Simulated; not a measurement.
# OH2, PBE: a self-consistent calculation at fixed positions

Program: an electronic-structure code (development build), plane waves with its own PAW datasets. The system is an isolated atom, molecule or cluster in a periodic box.

## Input

Lengths are in Å, energies in eV and positions fractional. Keys for the starting density, mixing and convergence are left out.

```yaml
crystal:
  lattice:
    - [8.965272, 0.0, 0.0]
    - [0.0, 9.21062, 0.0]
    - [0.0, 0.0, 8.978226]
  atoms:
    - { symbol: O, position: [0.459627678, 0.483523624, 0.449850107] }
    - { symbol: H, position: [0.450500097, 0.438499918, 0.550149893] }
    - { symbol: H, position: [0.549499903, 0.561500082, 0.450672183] }
kpoints:
  mp_grid: { grid: [1, 1, 1], shift: [0.0, 0.0, 0.0] }
magnetization:
  spin_polarized: false
scf:
  occupations: { method: fermi_dirac }
  lower_state_search: "off"
hamiltonian:
  pseudopotentials: { kind: paw }
  xc: pbe
basis:
  ecutwfc: 420
```

## Result

- Free energy: -598.9439 eV per cell, -199.6480 eV per atom (its zero depends on the PAW datasets)
- Energy extrapolated to zero smearing: -598.9439 eV per cell
- Valence electrons: 8
- k-points at the start of the run: 1
- Spin: not polarised

Electrons near each atom are the smooth valence density's integral over a sphere (radii in Å: O 0.95, H 0.66). The spheres may overlap, only waves up to 11 Å⁻¹ are summed, and the values aren't ionic charges.

| Atom | Electrons |
|---|---|
| O 1 | 5.83 |
| H 2 | 0.98 |
| H 3 | 0.80 |

Long-wave Fourier components of the smooth valence density, as its integral over the cell times exp(-iG·r), in electrons:

| h k l | d, Å | Re | Im |
|---|---|---|---|
| 0 1 0 | 9.211 | -7.53 | -0.65 |
| 0 0 1 | 8.978 | -7.28 | -1.96 |
| 1 0 0 | 8.965 | -7.37 | -1.58 |
| 0 1 1 | 6.429 | 6.77 | 2.45 |
| 0 1 -1 | 6.429 | 6.94 | -1.27 |
| 1 1 0 | 6.424 | 6.70 | 2.12 |
| 1 -1 0 | 6.424 | 7.20 | 0.90 |
| 1 0 1 | 6.344 | 6.35 | 3.25 |
| 1 0 -1 | 6.344 | 7.08 | -0.37 |
| 1 1 1 | 5.225 | -5.67 | -3.60 |
| 1 1 -1 | 5.225 | -6.55 | -0.24 |
| 1 -1 1 | 5.225 | -6.29 | -2.59 |
| 1 -1 -1 | 5.225 | -6.83 | 0.94 |
| 0 2 0 | 4.605 | 6.32 | 1.14 |

This state isn't known to be the ground state.
